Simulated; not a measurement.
# SrCu2Sn2, PBE: a self-consistent calculation at fixed positions

Program: an electronic-structure code (development build), plane waves with its own PAW datasets. The cell is a known structure type with other elements put in, then strained and with its atoms displaced. It was generated, and needn't be a real material.

## Input

Lengths are in Å, energies in eV and positions fractional. Keys for the starting density, mixing and convergence are left out.

```yaml
crystal:
  lattice:
    - [-0.044988, 4.488208, -0.095451]
    - [4.6588, -0.044988, -0.0746]
    - [2.394922, 2.334227, -5.461992]
  atoms:
    - { symbol: Sr, position: [0.016935, 0.015568, 0.992233] }
    - { symbol: Cu, position: [0.754408, 0.274424, 0.487075] }
    - { symbol: Cu, position: [0.258451, 0.73072, 0.51736] }
    - { symbol: Sn, position: [0.359101, 0.354354, 0.255515] }
    - { symbol: Sn, position: [0.580605, 0.59904, 0.778068] }
kpoints:
  mp_grid: { grid: [5, 4, 4], shift: [0.5, 0.0, 0.0] }
magnetization:
  spin_polarized: false
scf:
  occupations: { method: fermi_dirac }
  lower_state_search: "off"
hamiltonian:
  pseudopotentials: { kind: paw }
  xc: pbe
basis:
  ecutwfc: 420
```

## Result

- Free energy: -28843.9859 eV per cell, -5768.7972 eV per atom (its zero depends on the PAW datasets)
- Energy extrapolated to zero smearing: -28843.9682 eV per cell
- Valence electrons: 76
- k-points at the start of the run: 42
- Spin: not polarised

Electrons near each atom are the smooth valence density's integral over a sphere (radii in Å: Sr 1.40, Cu 1.40, Sn 1.40). The spheres may overlap, only waves up to 11 Å⁻¹ are summed, and the values aren't ionic charges.

| Atom | Electrons |
|---|---|
| Sr 1 | 8.05 |
| Cu 2 | 18.45 |
| Cu 3 | 18.44 |
| Sn 4 | 12.49 |
| Sn 5 | 12.46 |

Long-wave Fourier components of the smooth valence density, as its integral over the cell times exp(-iG·r), in electrons:

| h k l | d, Å | Re | Im |
|---|---|---|---|
| 0 0 1 | 5.371 | -25.5 | 0.68 |
| 0 1 1 | 4.325 | -7.74 | -1.01 |
| 0 1 0 | 4.222 | -12.9 | -2.73 |
| 1 0 1 | 4.203 | -4.39 | -1.77 |
| 1 0 0 | 4.077 | -9.55 | -3.59 |
| 1 -1 0 | 3.264 | -7.42 | 1.44 |
| 1 1 1 | 3.197 | -8.30 | 5.30 |
| 0 1 2 | 2.885 | 15.6 | -0.68 |
| 1 0 2 | 2.858 | 9.03 | 0.14 |
| 1 1 2 | 2.814 | 32.8 | -2.78 |
| 1 -1 1 | 2.799 | 31.5 | -0.88 |
| 0 1 -1 | 2.794 | 20.2 | 1.82 |
| 1 -1 -1 | 2.780 | 34.4 | -0.22 |
| 1 0 -1 | 2.742 | 10.1 | 1.99 |

This state isn't known to be the ground state.
